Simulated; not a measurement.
# SMo, PBEsol: a self-consistent calculation at fixed positions

Program: an electronic-structure code (development build), plane waves with its own PAW datasets. The cell is a known structure type with other elements put in, at an estimated volume. It was generated, and needn't be a real material.

## Input

Lengths are in Å, energies in eV and positions fractional. Keys for the starting density, mixing and convergence are left out.

```yaml
crystal:
  lattice:
    - [0.0, 2.66295829, 2.66295829]
    - [2.66295829, 0.0, 2.66295829]
    - [2.66295829, 2.66295829, 0.0]
  atoms:
    - { symbol: S, position: [0.5, 0.5, 0.5] }
    - { symbol: Mo, position: [0.0, 0.0, 0.0] }
kpoints:
  mp_grid: { grid: [6, 6, 6], shift: [0.0, 0.0, 0.0] }
magnetization:
  spin_polarized: false
scf:
  occupations: { method: fermi_dirac, width: 0.0783 }
  lower_state_search: "off"
hamiltonian:
  pseudopotentials: { kind: paw }
  xc: pbesol
basis:
  ecutwfc: 420
```

## Result

- Free energy: -5781.3188 eV per cell, -2890.6594 eV per atom (its zero depends on the PAW datasets)
- Energy extrapolated to zero smearing: -5781.2797 eV per cell
- Valence electrons: 20
- k-points at the start of the run: 16
- Spin: not polarised

Electrons near each atom are the smooth valence density's integral over a sphere (radii in Å: S 1.32, Mo 1.40). The spheres may overlap, only waves up to 11 Å⁻¹ are summed, and the values aren't ionic charges.

| Atom | Electrons |
|---|---|
| S 1 | 5.38 |
| Mo 2 | 12.31 |

Long-wave Fourier components of the smooth valence density, as its integral over the cell times exp(-iG·r), in electrons:

| h k l | d, Å | Re | Im |
|---|---|---|---|
| 0 0 1 | 3.075 | 5.18 | 0.00 |
| 0 1 0 | 3.075 | 5.18 | 0.00 |
| 1 0 0 | 3.075 | 5.18 | 0.00 |
| 1 1 1 | 3.075 | 5.18 | 0.00 |
| 0 1 1 | 2.663 | 8.69 | 0.00 |
| 1 0 1 | 2.663 | 8.69 | 0.00 |
| 1 1 0 | 2.663 | 8.69 | 0.00 |
| 0 1 -1 | 1.883 | 4.49 | 0.00 |
| 1 0 -1 | 1.883 | 4.49 | 0.00 |
| 1 1 2 | 1.883 | 4.49 | 0.00 |
| 1 -1 0 | 1.883 | 4.49 | 0.00 |
| 1 2 1 | 1.883 | 4.49 | 0.00 |
| 2 1 1 | 1.883 | 4.49 | 0.00 |
| 0 1 2 | 1.606 | 2.62 | 0.00 |

This state isn't known to be the ground state.
